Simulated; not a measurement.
# Br6Sb2Cs2, r2SCAN: a self-consistent calculation at fixed positions

Program: an electronic-structure code (development build), plane waves with its own PAW datasets. The cell is a known structure type with other elements put in, at an estimated volume. It was generated, and needn't be a real material.

## Input

Lengths are in Å, energies in eV and positions fractional. Keys for the starting density, mixing and convergence are left out.

```yaml
crystal:
  lattice:
    - [3.920455, 6.790427, 0.0]
    - [-3.920455, 6.790427, 0.0]
    - [0.0, 0.0, 6.722847]
  atoms:
    - { symbol: Br, position: [0.1614, 0.6772, 0.2715] }
    - { symbol: Br, position: [0.3228, 0.8386, 0.7715] }
    - { symbol: Br, position: [0.1614, 0.1614, 0.2715] }
    - { symbol: Br, position: [0.8386, 0.3228, 0.7715] }
    - { symbol: Br, position: [0.6772, 0.1614, 0.2715] }
    - { symbol: Br, position: [0.8386, 0.8386, 0.7715] }
    - { symbol: Sb, position: [0.0, 0.0, 0.9954] }
    - { symbol: Sb, position: [0.0, 0.0, 0.4954] }
    - { symbol: Cs, position: [0.3333, 0.3334, 0.75] }
    - { symbol: Cs, position: [0.6666, 0.6667, 0.25] }
kpoints:
  mp_grid: { grid: [3, 3, 3], shift: [0.0, 0.0, 0.5] }
magnetization:
  spin_polarized: false
scf:
  occupations: { method: fermi_dirac }
  lower_state_search: "off"
hamiltonian:
  pseudopotentials: { kind: paw }
  xc: r2scan
basis:
  ecutwfc: 500
```

## Result

- Free energy: -41134.4282 eV per cell, -4113.4428 eV per atom (its zero depends on the PAW datasets)
- Energy extrapolated to zero smearing: -41134.3152 eV per cell
- Valence electrons: 90
- k-points at the start of the run: 10
- Spin: not polarised

Electrons near each atom are the smooth valence density's integral over a sphere (radii in Å: Br 1.40, Sb 1.40, Cs 1.40). The spheres may overlap, only waves up to 11 Å⁻¹ are summed, and the values aren't ionic charges.

| Atom | Electrons |
|---|---|
| Br 1 | 6.14 |
| Br 2 | 6.14 |
| Br 3 | 6.14 |
| Br 4 | 6.14 |
| Br 5 | 6.14 |
| Br 6 | 6.14 |
| Sb 7 | 13.05 |
| Sb 8 | 13.05 |
| Cs 9 | 6.67 |
| Cs 10 | 6.67 |

Long-wave Fourier components of the smooth valence density, as its integral over the cell times exp(-iG·r), in electrons:

| h k l | d, Å | Re | Im |
|---|---|---|---|
| 0 1 0 | 6.790 | 26.6 | 0.00 |
| 1 0 0 | 6.790 | 26.6 | 0.00 |
| 1 1 0 | 6.790 | 26.6 | 0.00 |
| 0 1 1 | 4.777 | 1.59 | 1.10 |
| 0 1 -1 | 4.777 | -1.59 | 1.11 |
| 1 0 1 | 4.777 | 1.59 | 1.11 |
| 1 0 -1 | 4.777 | -1.59 | 1.10 |
| 1 1 1 | 4.777 | -1.60 | -1.11 |
| 1 1 -1 | 4.777 | 1.60 | -1.11 |
| 1 -1 0 | 3.921 | 22.0 | 0.01 |
| 1 2 0 | 3.921 | 22.0 | 0.00 |
| 2 1 0 | 3.921 | 22.0 | 0.00 |
| 0 2 0 | 3.395 | 5.20 | 0.00 |
| 2 0 0 | 3.395 | 5.20 | 0.00 |

This state isn't known to be the ground state.
